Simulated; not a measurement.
# Sc3Ag3Sn3, PBE: a self-consistent calculation at fixed positions

Program: an electronic-structure code (development build), plane waves with its own PAW datasets. The cell matches entry 4307156 of the Crystallography Open Database, at 1.024 times its volume per atom.

## Input

Lengths are in Å, energies in eV and positions fractional. Keys for the starting density, mixing and convergence are left out.

```yaml
crystal:
  lattice:
    - [3.569133, 6.181918, 0.0]
    - [-3.569133, 6.181918, 0.0]
    - [0.0, 0.0, 4.373473]
  atoms:
    - { symbol: Sc, position: [0.5618, 0.4382, 0.5] }
    - { symbol: Sc, position: [0.4382, 0.0, 0.5] }
    - { symbol: Sc, position: [0.0, 0.5618, 0.5] }
    - { symbol: Ag, position: [0.2434, 0.7566, 0.0] }
    - { symbol: Ag, position: [0.7566, 0.0, 0.0] }
    - { symbol: Ag, position: [0.0, 0.2434, 0.0] }
    - { symbol: Sn, position: [0.6667, 0.6666, 0.0] }
    - { symbol: Sn, position: [0.3333, 0.3334, 0.0] }
    - { symbol: Sn, position: [0.0, 0.0, 0.5] }
kpoints:
  mp_grid: { grid: [3, 3, 4], shift: [0.0, 0.0, 0.0] }
magnetization:
  spin_polarized: false
scf:
  occupations: { method: fermi_dirac, width: 0.0108 }
  lower_state_search: "off"
hamiltonian:
  pseudopotentials: { kind: paw }
  xc: pbe
basis:
  ecutwfc: 420
```

## Result

- Free energy: -47255.8547 eV per cell, -5250.6505 eV per atom (its zero depends on the PAW datasets)
- Energy extrapolated to zero smearing: -47255.8530 eV per cell
- Valence electrons: 132
- k-points at the start of the run: 12
- Spin: not polarised

Electrons near each atom are the smooth valence density's integral over a sphere (radii in Å: Sc 1.40, Ag 1.40, Sn 1.40). The spheres may overlap, only waves up to 11 Å⁻¹ are summed, and the values aren't ionic charges.

| Atom | Electrons |
|---|---|
| Sc 1 | 9.40 |
| Sc 2 | 9.40 |
| Sc 3 | 9.40 |
| Ag 4 | 18.17 |
| Ag 5 | 18.17 |
| Ag 6 | 18.17 |
| Sn 7 | 12.48 |
| Sn 8 | 12.48 |
| Sn 9 | 12.40 |

Long-wave Fourier components of the smooth valence density, as its integral over the cell times exp(-iG·r), in electrons:

| h k l | d, Å | Re | Im |
|---|---|---|---|
| 0 1 0 | 6.182 | 10.5 | 0.00 |
| 1 0 0 | 6.182 | 10.5 | 0.00 |
| 1 1 0 | 6.182 | 10.5 | 0.00 |
| 0 0 1 | 4.373 | 32.7 | 0.00 |
| 0 1 1 | 3.570 | 2.64 | 0.00 |
| 0 1 -1 | 3.570 | 2.64 | 0.00 |
| 1 0 1 | 3.570 | 2.65 | 0.00 |
| 1 0 -1 | 3.570 | 2.65 | 0.00 |
| 1 1 1 | 3.570 | 2.65 | 0.00 |
| 1 1 -1 | 3.570 | 2.65 | 0.00 |
| 1 -1 0 | 3.569 | 7.11 | 16.6 |
| 1 2 0 | 3.569 | 7.11 | 16.6 |
| 2 1 0 | 3.569 | 7.11 | -16.6 |
| 0 2 0 | 3.091 | 2.70 | 0.00 |

This state isn't known to be the ground state.
